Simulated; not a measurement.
# Ru4Lu4Si4, a composed functional: a self-consistent calculation at fixed positions

Program: an electronic-structure code (development build), plane waves with its own PAW datasets. The cell is a known structure type with other elements put in, then strained and with its atoms displaced. It was generated, and needn't be a real material.

## Input

Lengths are in Å, energies in eV and positions fractional. Keys for the starting density, mixing and convergence are left out.

```yaml
crystal:
  lattice:
    - [6.721213, 0.106267, 0.105293]
    - [0.066081, 4.141282, 0.017215]
    - [0.117757, 0.030961, 7.539545]
  atoms:
    - { symbol: Ru, position: [0.366897, 0.202275, 0.434286] }
    - { symbol: Ru, position: [0.190363, 0.803277, 0.967698] }
    - { symbol: Ru, position: [0.847526, 0.261201, 0.072794] }
    - { symbol: Ru, position: [0.628455, 0.730261, 0.571296] }
    - { symbol: Lu, position: [0.009758, 0.347945, 0.644099] }
    - { symbol: Lu, position: [0.531548, 0.807122, 0.20336] }
    - { symbol: Lu, position: [0.523893, 0.299384, 0.820842] }
    - { symbol: Lu, position: [0.987965, 0.766731, 0.306514] }
    - { symbol: Si, position: [0.218379, 0.275325, 0.053413] }
    - { symbol: Si, position: [0.319586, 0.701231, 0.600885] }
    - { symbol: Si, position: [0.73695, 0.239655, 0.373686] }
    - { symbol: Si, position: [0.783044, 0.741706, 0.903112] }
kpoints:
  mp_grid: { grid: [3, 4, 3], shift: [0.5, 0.5, 0.0] }
magnetization:
  spin_polarized: false
scf:
  occupations: { method: fermi_dirac }
  lower_state_search: "off"
hamiltonian:
  pseudopotentials: { kind: paw }
  xc: { exchange: { slater: 0.43, pbe: 0.57 }, correlation: pbe }
basis:
  ecutwfc: 420
```

## Result

- Free energy: -84076.6504 eV per cell, -7006.3875 eV per atom (its zero depends on the PAW datasets)
- Energy extrapolated to zero smearing: -84076.5006 eV per cell
- Valence electrons: 180
- k-points at the start of the run: 18
- Spin: not polarised

Electrons near each atom are the smooth valence density's integral over a sphere (radii in Å: Ru 1.40, Lu 1.40, Si 1.40). The spheres may overlap, only waves up to 11 Å⁻¹ are summed, and the values aren't ionic charges.

| Atom | Electrons |
|---|---|
| Ru 1 | 15.32 |
| Ru 2 | 15.46 |
| Ru 3 | 15.40 |
| Ru 4 | 15.52 |
| Lu 5 | 22.99 |
| Lu 6 | 23.15 |
| Lu 7 | 23.14 |
| Lu 8 | 23.10 |
| Si 9 | 4.18 |
| Si 10 | 4.18 |
| Si 11 | 3.84 |
| Si 12 | 3.56 |

Long-wave Fourier components of the smooth valence density, as its integral over the cell times exp(-iG·r), in electrons:

| h k l | d, Å | Re | Im |
|---|---|---|---|
| 0 0 1 | 7.537 | -3.97 | -7.46 |
| 1 0 0 | 6.716 | -5.85 | 6.63 |
| 1 0 1 | 5.093 | -1.95 | -4.85 |
| 1 0 -1 | 4.939 | -9.69 | 6.04 |
| 0 1 0 | 4.140 | -4.24 | 3.02 |
| 0 0 2 | 3.768 | -12.3 | -6.30 |
| 0 1 1 | 3.640 | 50.0 | -23.2 |
| 0 1 -1 | 3.617 | -36.6 | 23.6 |
| 1 1 0 | 3.575 | -10.1 | -5.35 |
| 1 -1 0 | 3.475 | -9.52 | -5.65 |
| 2 0 0 | 3.358 | 52.5 | -8.36 |
| 1 0 2 | 3.331 | 21.6 | -23.1 |
| 1 1 1 | 3.259 | 36.2 | 8.79 |
| 1 0 -2 | 3.244 | -9.34 | 1.27 |

This state isn't known to be the ground state.
